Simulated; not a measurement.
# TbCu2, PBE +U: a self-consistent calculation at fixed positions

Program: an electronic-structure code (development build), plane waves with its own PAW datasets. The cell is a known structure type with other elements put in, at an estimated volume. It was generated, and needn't be a real material.

## Input

Lengths are in Å, energies in eV and positions fractional. Keys for the starting density, mixing and convergence are left out.

```yaml
crystal:
  lattice:
    - [2.18903778, 3.7915211, 0.0]
    - [-2.18903778, 3.7915211, 0.0]
    - [0.0, 0.0, 3.46493682]
  atoms:
    - { symbol: Tb, position: [0.0, 0.0, 0.0] }
    - { symbol: Cu, position: [0.3333, 0.3334, 0.5] }
    - { symbol: Cu, position: [0.6666, 0.6667, 0.5] }
kpoints:
  mp_grid: { grid: [5, 5, 5], shift: [0.0, 0.0, 0.5] }
magnetization:
  spin_polarized: true
scf:
  occupations: { method: fermi_dirac }
hamiltonian:
  pseudopotentials: { kind: paw }
  xc: pbe
  hubbard:
    projectors: all-electron-ortho-atomic
    sites:
      - { species: Cu, l: d, u_eff: 2.81 }
      - { species: Tb, l: f, u_eff: 3.44 }
basis:
  ecutwfc: 420
```

## Result

- Free energy: -23193.8369 eV per cell, -7731.2790 eV per atom (its zero depends on the PAW datasets)
- Energy extrapolated to zero smearing: -23193.8089 eV per cell
- Valence electrons: 57
- k-points at the start of the run: 63 (the crystal's symmetry wasn't imposed)
- Spin: collinear
- Total spin moment of the cell: about 6.2 μB

Electrons near each atom are the smooth valence density's integral over a sphere (radii in Å: Tb 1.40, Cu 1.40). The spheres may overlap, only waves up to 11 Å⁻¹ are summed, and the values aren't ionic charges. The spin moments are the program's own, from other spheres that don't overlap.

| Atom | Electrons | Spin moment, μB |
|---|---|---|
| Tb 1 | 16.70 | 6.07 |
| Cu 2 | 18.60 | 0.00 |
| Cu 3 | 18.60 | 0.00 |

Long-wave Fourier components of the smooth valence density, as the integral over the cell of the density times exp(-iG·r), in electrons:

| h k l | d, Å | Re | Im |
|---|---|---|---|
| 0 1 0 | 3.792 | -2.57 | 0.01 |
| 1 0 0 | 3.792 | -2.57 | -0.01 |
| 1 1 0 | 3.792 | -2.56 | 0.00 |
| 0 0 1 | 3.465 | -18.4 | 0.00 |
| 0 1 1 | 2.558 | 23.4 | 0.00 |
| 0 1 -1 | 2.558 | 23.4 | 0.00 |
| 1 0 1 | 2.558 | 23.4 | 0.00 |
| 1 0 -1 | 2.558 | 23.4 | 0.00 |
| 1 1 1 | 2.558 | 23.4 | 0.00 |
| 1 1 -1 | 2.558 | 23.4 | 0.00 |
| 1 -1 0 | 2.189 | 32.8 | 0.02 |
| 1 2 0 | 2.189 | 32.8 | -0.01 |
| 2 1 0 | 2.189 | 32.8 | 0.01 |
| 0 2 0 | 1.896 | -3.81 | 0.01 |

This state isn't known to be the ground state. An open f shell has many self-consistent states, and a run often ends in a higher one.
